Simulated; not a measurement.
# Fe12Si4, PBE: a self-consistent calculation at fixed positions

Program: an electronic-structure code (development build), plane waves with its own PAW datasets. The cell is strained, with displaced atoms. It was generated, and needn't be a real material.

## Input

Lengths are in Å, energies in eV and positions fractional. Keys for the starting density, mixing and convergence are left out.

```yaml
crystal:
  lattice:
    - [-2.751072, 2.639837, 5.557305]
    - [2.729657, -2.85711, 5.655234]
    - [2.795076, 2.803185, -0.059672]
  atoms:
    - { symbol: Fe, position: [0.235627, 0.280599, 0.995628] }
    - { symbol: Fe, position: [0.249976, 0.765931, 0.48131] }
    - { symbol: Fe, position: [0.743683, 0.239456, 0.431368] }
    - { symbol: Fe, position: [0.764465, 0.73566, 0.002379] }
    - { symbol: Fe, position: [0.124167, 0.135602, 0.532322] }
    - { symbol: Fe, position: [0.12906, 0.630799, 0.017005] }
    - { symbol: Fe, position: [0.623623, 0.131992, 0.019809] }
    - { symbol: Fe, position: [0.636496, 0.623076, 0.486124] }
    - { symbol: Fe, position: [0.356534, 0.375235, 0.512569] }
    - { symbol: Fe, position: [0.382748, 0.87603, 0.029022] }
    - { symbol: Fe, position: [0.85436, 0.372722, 0.034485] }
    - { symbol: Fe, position: [0.891768, 0.870801, 0.483229] }
    - { symbol: Si, position: [0.996704, 0.001689, 0.010846] }
    - { symbol: Si, position: [0.992522, 0.496992, 0.491783] }
    - { symbol: Si, position: [0.507122, 0.987799, 0.461223] }
    - { symbol: Si, position: [0.497246, 0.500578, 0.007398] }
kpoints:
  mp_grid: { grid: [3, 3, 5], shift: [0.5, 0.0, 0.5] }
magnetization:
  spin_polarized: false
scf:
  occupations: { method: fermi_dirac }
  lower_state_search: "off"
hamiltonian:
  pseudopotentials: { kind: paw }
  xc: pbe
basis:
  ecutwfc: 420
```

## Result

- Free energy: -56308.9393 eV per cell, -3519.3087 eV per atom (its zero depends on the PAW datasets)
- Energy extrapolated to zero smearing: -56308.3483 eV per cell
- Valence electrons: 208
- k-points at the start of the run: 23
- Spin: not polarised

Electrons near each atom are the smooth valence density's integral over a sphere (radii in Å: Fe 1.40, Si 1.40). The spheres may overlap, only waves up to 11 Å⁻¹ are summed, and the values aren't ionic charges.

| Atom | Electrons |
|---|---|
| Fe 1 | 16.35 |
| Fe 2 | 16.33 |
| Fe 3 | 16.66 |
| Fe 4 | 16.30 |
| Fe 5 | 16.31 |
| Fe 6 | 16.46 |
| Fe 7 | 16.54 |
| Fe 8 | 16.41 |
| Fe 9 | 16.33 |
| Fe 10 | 16.37 |
| Fe 11 | 16.59 |
| Fe 12 | 16.41 |
| Si 13 | 4.04 |
| Si 14 | 4.15 |
| Si 15 | 4.08 |
| Si 16 | 4.07 |

Long-wave Fourier components of the smooth valence density, as its integral over the cell times exp(-iG·r), in electrons:

| h k l | d, Å | Re | Im |
|---|---|---|---|
| 0 1 0 | 6.456 | -2.71 | -0.47 |
| 1 0 0 | 6.307 | 2.94 | 0.19 |
| 1 1 0 | 5.603 | 0.33 | 1.38 |
| 0 0 1 | 3.957 | 1.08 | -14.8 |
| 1 -1 0 | 3.880 | -0.80 | -1.52 |
| 0 1 -1 | 3.403 | -4.73 | -0.87 |
| 1 2 0 | 3.399 | 8.02 | -0.17 |
| 1 0 -1 | 3.375 | -10.8 | 1.58 |
| 0 1 1 | 3.345 | -3.46 | -0.71 |
| 2 1 0 | 3.333 | 3.59 | 5.69 |
| 1 0 1 | 3.330 | 7.26 | 4.69 |
| 1 1 -1 | 3.279 | -37.2 | 8.73 |
| 0 2 0 | 3.228 | -45.1 | 3.55 |
| 1 1 1 | 3.188 | -36.9 | -5.15 |

This state isn't known to be the ground state.
